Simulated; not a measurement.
# F6ZnNb, PBE: a self-consistent calculation at fixed positions

Program: an electronic-structure code (development build), plane waves with its own PAW datasets. The cell is a known structure type with other elements put in, then strained and with its atoms displaced. It was generated, and needn't be a real material.

## Input

Lengths are in Å, energies in eV and positions fractional. Keys for the starting density, mixing and convergence are left out.

```yaml
crystal:
  lattice:
    - [5.476661, 0.005761, -0.014861]
    - [-2.733342, 4.763827, 0.002358]
    - [-2.749528, 1.580953, 4.735798]
  atoms:
    - { symbol: F, position: [0.343813, 0.226523, 0.257351] }
    - { symbol: F, position: [0.75961, 0.830015, 0.286955] }
    - { symbol: F, position: [0.186897, 0.655622, 0.258638] }
    - { symbol: F, position: [0.678564, 0.780167, 0.76329] }
    - { symbol: F, position: [0.223061, 0.165099, 0.761524] }
    - { symbol: F, position: [0.837112, 0.362733, 0.717374] }
    - { symbol: Zn, position: [0.021657, 0.985337, 0.991596] }
    - { symbol: Nb, position: [0.53724, 0.488711, 0.506123] }
kpoints:
  mp_grid: { grid: [4, 4, 4], shift: [0.5, 0.5, 0.5] }
magnetization:
  spin_polarized: false
scf:
  occupations: { method: fermi_dirac }
  lower_state_search: "off"
hamiltonian:
  pseudopotentials: { kind: paw }
  xc: pbe
basis:
  ecutwfc: 420
```

## Result

- Free energy: -12724.7878 eV per cell, -1590.5985 eV per atom (its zero depends on the PAW datasets)
- Energy extrapolated to zero smearing: -12724.6846 eV per cell
- Valence electrons: 67
- k-points at the start of the run: 32
- Spin: not polarised

Electrons near each atom are the smooth valence density's integral over a sphere (radii in Å: F 0.96, Zn 1.40, Nb 1.40). The spheres may overlap, only waves up to 11 Å⁻¹ are summed, and the values aren't ionic charges.

| Atom | Electrons |
|---|---|
| F 1 | 6.71 |
| F 2 | 6.74 |
| F 3 | 6.72 |
| F 4 | 6.72 |
| F 5 | 6.78 |
| F 6 | 6.82 |
| Zn 7 | 12.14 |
| Nb 8 | 11.96 |

Long-wave Fourier components of the smooth valence density, as the integral over the cell of the density times exp(-iG·r), in electrons:

| h k l | d, Å | Re | Im |
|---|---|---|---|
| 0 0 1 | 4.730 | -1.81 | 0.86 |
| 0 1 0 | 4.521 | 1.48 | 0.84 |
| 1 -1 -1 | 4.505 | 2.53 | -1.45 |
| 1 0 0 | 4.499 | 1.74 | 0.75 |
| 1 0 -1 | 3.959 | 25.8 | -7.45 |
| 0 1 1 | 3.953 | 26.1 | 1.56 |
| 1 -1 0 | 3.937 | 25.8 | -4.43 |
| 0 1 -1 | 2.849 | 7.90 | 0.80 |
| 1 -1 -2 | 2.846 | 7.77 | -9.61 |
| 1 0 1 | 2.835 | 5.25 | -2.17 |
| 1 1 0 | 2.751 | 0.29 | -1.65 |
| 1 -2 -1 | 2.746 | 4.09 | -3.96 |
| 2 -1 -1 | 2.738 | -2.65 | -7.17 |
| 1 0 -2 | 2.443 | 1.34 | 0.98 |

This state isn't known to be the ground state.
